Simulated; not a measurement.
# Zn2Sb2Ba, r2SCAN: a self-consistent calculation at fixed positions

Program: an electronic-structure code (development build), plane waves with its own PAW datasets. The cell is a known structure type with other elements put in, at an estimated volume. It was generated, and needn't be a real material.

## Input

Lengths are in Å, energies in eV and positions fractional. Keys for the starting density, mixing and convergence are left out.

```yaml
crystal:
  lattice:
    - [2.397938, 4.153348, 0.0]
    - [-2.397938, 4.153348, 0.0]
    - [0.0, 0.0, 8.143939]
  atoms:
    - { symbol: Zn, position: [0.3333, 0.3334, 0.6247] }
    - { symbol: Zn, position: [0.6667, 0.6666, 0.3753] }
    - { symbol: Sb, position: [0.3333, 0.3334, 0.268] }
    - { symbol: Sb, position: [0.6667, 0.6666, 0.732] }
    - { symbol: Ba, position: [0.0, 0.0, 0.0] }
kpoints:
  mp_grid: { grid: [4, 4, 3], shift: [0.0, 0.0, 0.0] }
magnetization:
  spin_polarized: false
scf:
  occupations: { method: fermi_dirac }
  lower_state_search: "off"
hamiltonian:
  pseudopotentials: { kind: paw }
  xc: r2scan
basis:
  ecutwfc: 500
```

## Result

- Free energy: -25616.7694 eV per cell, -5123.3539 eV per atom (its zero depends on the PAW datasets)
- Energy extrapolated to zero smearing: -25616.7598 eV per cell
- Valence electrons: 64
- k-points at the start of the run: 17
- Spin: not polarised

Electrons near each atom are the smooth valence density's integral over a sphere (radii in Å: Zn 1.40, Sb 1.40, Ba 1.40). The spheres may overlap, only waves up to 11 Å⁻¹ are summed, and the values aren't ionic charges.

| Atom | Electrons |
|---|---|
| Zn 1 | 10.95 |
| Zn 2 | 10.95 |
| Sb 3 | 13.14 |
| Sb 4 | 13.14 |
| Ba 5 | 7.33 |

Long-wave Fourier components of the smooth valence density, as the integral over the cell of the density times exp(-iG·r), in electrons:

| h k l | d, Å | Re | Im |
|---|---|---|---|
| 0 0 1 | 8.144 | -10.8 | 0.00 |
| 0 1 0 | 4.153 | -15.6 | 0.00 |
| 1 0 0 | 4.153 | -15.6 | 0.00 |
| 1 1 0 | 4.153 | -15.6 | 0.00 |
| 0 0 2 | 4.072 | -16.2 | 0.00 |
| 0 1 1 | 3.700 | 5.86 | 0.00 |
| 0 1 -1 | 3.700 | 19.0 | 0.00 |
| 1 0 1 | 3.700 | 5.85 | 0.00 |
| 1 0 -1 | 3.700 | 18.9 | 0.00 |
| 1 1 1 | 3.700 | 18.9 | 0.00 |
| 1 1 -1 | 3.700 | 5.85 | 0.00 |
| 0 1 2 | 2.908 | 0.64 | 0.00 |
| 0 1 -2 | 2.908 | 22.7 | 0.00 |
| 1 0 2 | 2.908 | 0.63 | 0.00 |

This state isn't known to be the ground state.
